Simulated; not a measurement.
# TlCl, a composed functional: a self-consistent calculation at fixed positions

Program: an electronic-structure code (development build), plane waves with its own PAW datasets. The cell is a known structure type with other elements put in, then strained and with its atoms displaced. It was generated, and needn't be a real material.

## Input

Lengths are in Å, energies in eV and positions fractional. Keys for the starting density, mixing and convergence are left out.

```yaml
crystal:
  lattice:
    - [3.804808, 0.025878, 0.041162]
    - [0.025878, 3.842314, 0.004908]
    - [0.041162, 0.004908, 3.678798]
  atoms:
    - { symbol: Tl, position: [0.003004, 0.045931, 0.972281] }
    - { symbol: Cl, position: [0.455837, 0.476117, 0.536133] }
kpoints:
  mp_grid: { grid: [5, 5, 5], shift: [0.5, 0.5, 0.0] }
magnetization:
  spin_polarized: false
scf:
  occupations: { method: fermi_dirac }
  lower_state_search: "off"
hamiltonian:
  pseudopotentials: { kind: paw }
  xc: { exchange: r2scan, correlation: pbe }
basis:
  ecutwfc: 500
```

## Result

- Free energy: -12542.6294 eV per cell, -6271.3147 eV per atom (its zero depends on the PAW datasets)
- Energy extrapolated to zero smearing: -12542.6294 eV per cell
- Valence electrons: 20
- k-points at the start of the run: 63
- Spin: not polarised

Electrons near each atom are the smooth valence density's integral over a sphere (radii in Å: Tl 1.40, Cl 1.28). The spheres may overlap, only waves up to 11 Å⁻¹ are summed, and the values aren't ionic charges.

| Atom | Electrons |
|---|---|
| Tl 1 | 11.15 |
| Cl 2 | 6.23 |

Long-wave Fourier components of the smooth valence density, as its integral over the cell times exp(-iG·r), in electrons:

| h k l | d, Å | Re | Im |
|---|---|---|---|
| 0 1 0 | 3.842 | 3.59 | -3.12 |
| 1 0 0 | 3.804 | 4.04 | -1.41 |
| 0 0 1 | 3.678 | 3.80 | 2.43 |
| 1 1 0 | 2.722 | 8.70 | -0.58 |
| 1 -1 0 | 2.685 | 8.86 | 2.00 |
| 1 0 1 | 2.674 | 8.96 | 1.09 |
| 0 1 1 | 2.660 | 8.92 | -0.91 |
| 0 1 -1 | 2.654 | 8.10 | -1.58 |
| 1 0 -1 | 2.616 | 8.28 | 0.27 |
| 1 1 1 | 2.206 | 2.81 | -0.98 |
| 1 -1 1 | 2.183 | 2.36 | 2.14 |
| 1 1 -1 | 2.170 | 2.63 | -3.15 |
| 1 -1 -1 | 2.155 | 2.84 | -0.17 |
| 0 2 0 | 1.921 | 4.09 | -1.59 |

This state isn't known to be the ground state.
